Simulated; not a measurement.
# Tl4S4, a composed functional: a self-consistent calculation at fixed positions

Program: an electronic-structure code (development build), plane waves with its own PAW datasets. The cell is a known structure type with other elements put in, at an estimated volume, with no exact symmetry. It was generated, and needn't be a real material.

## Input

Lengths are in Å, energies in eV and positions fractional. Keys for the starting density, mixing and convergence are left out.

```yaml
crystal:
  lattice:
    - [-4.16694199, 4.13661263, 3.34122848]
    - [4.1047633, -4.09758953, 3.22535328]
    - [3.9179134, 3.84856093, -3.29654757]
  atoms:
    - { symbol: Tl, position: [0.761723, 0.257491, 0.496744] }
    - { symbol: Tl, position: [0.249008, 0.752782, 0.501047] }
    - { symbol: Tl, position: [0.259358, 0.242769, 0.031106] }
    - { symbol: Tl, position: [0.7648, 0.768148, 0.012525] }
    - { symbol: S, position: [0.671612, 0.167933, 0.872459] }
    - { symbol: S, position: [0.162309, 0.287805, 0.500802] }
    - { symbol: S, position: [0.30738, 0.791448, 0.137342] }
    - { symbol: S, position: [0.811814, 0.662635, 0.506947] }
kpoints:
  mp_grid: { grid: [4, 4, 4], shift: [0.0, 0.0, 0.0] }
magnetization:
  spin_polarized: false
scf:
  occupations: { method: gaussian, width: 0.0232 }
  lower_state_search: "off"
hamiltonian:
  pseudopotentials: { kind: paw }
  xc: { exchange: { slater: 0.37, rpbe: 0.63 }, correlation: lyp }
basis:
  ecutwfc: 420
```

## Result

- Free energy: -48721.5494 eV per cell, -6090.1937 eV per atom (its zero depends on the PAW datasets)
- Energy extrapolated to zero smearing: -48721.5494 eV per cell
- Valence electrons: 76
- k-points at the start of the run: 36
- Spin: not polarised

Electrons near each atom are the smooth valence density's integral over a sphere (radii in Å: Tl 1.40, S 1.32). The spheres may overlap, only waves up to 11 Å⁻¹ are summed, and the values aren't ionic charges.

| Atom | Electrons |
|---|---|
| Tl 1 | 11.28 |
| Tl 2 | 11.29 |
| Tl 3 | 11.16 |
| Tl 4 | 11.17 |
| S 5 | 5.16 |
| S 6 | 5.15 |
| S 7 | 5.18 |
| S 8 | 5.18 |

Long-wave Fourier components of the smooth valence density, as its integral over the cell times exp(-iG·r), in electrons:

| h k l | d, Å | Re | Im |
|---|---|---|---|
| 1 -1 0 | 5.835 | -3.38 | -0.71 |
| 0 0 1 | 5.483 | -3.22 | -2.92 |
| 1 0 -1 | 5.123 | 0.08 | 0.09 |
| 1 0 0 | 5.095 | 1.50 | 0.04 |
| 0 1 -1 | 5.042 | 3.04 | 0.30 |
| 0 1 0 | 5.034 | 1.28 | -0.17 |
| 1 -1 -1 | 4.005 | 24.8 | 1.92 |
| 1 -1 1 | 3.987 | 25.1 | -2.11 |
| 1 1 -1 | 3.283 | -18.0 | 3.62 |
| 2 -1 -1 | 3.234 | -6.57 | -0.28 |
| 2 -1 0 | 3.222 | 6.82 | 0.16 |
| 1 -2 0 | 3.176 | -5.43 | 1.63 |
| 1 -2 1 | 3.173 | 10.8 | -2.40 |
| 1 0 -2 | 3.098 | 10.4 | 1.30 |

This state isn't known to be the ground state.
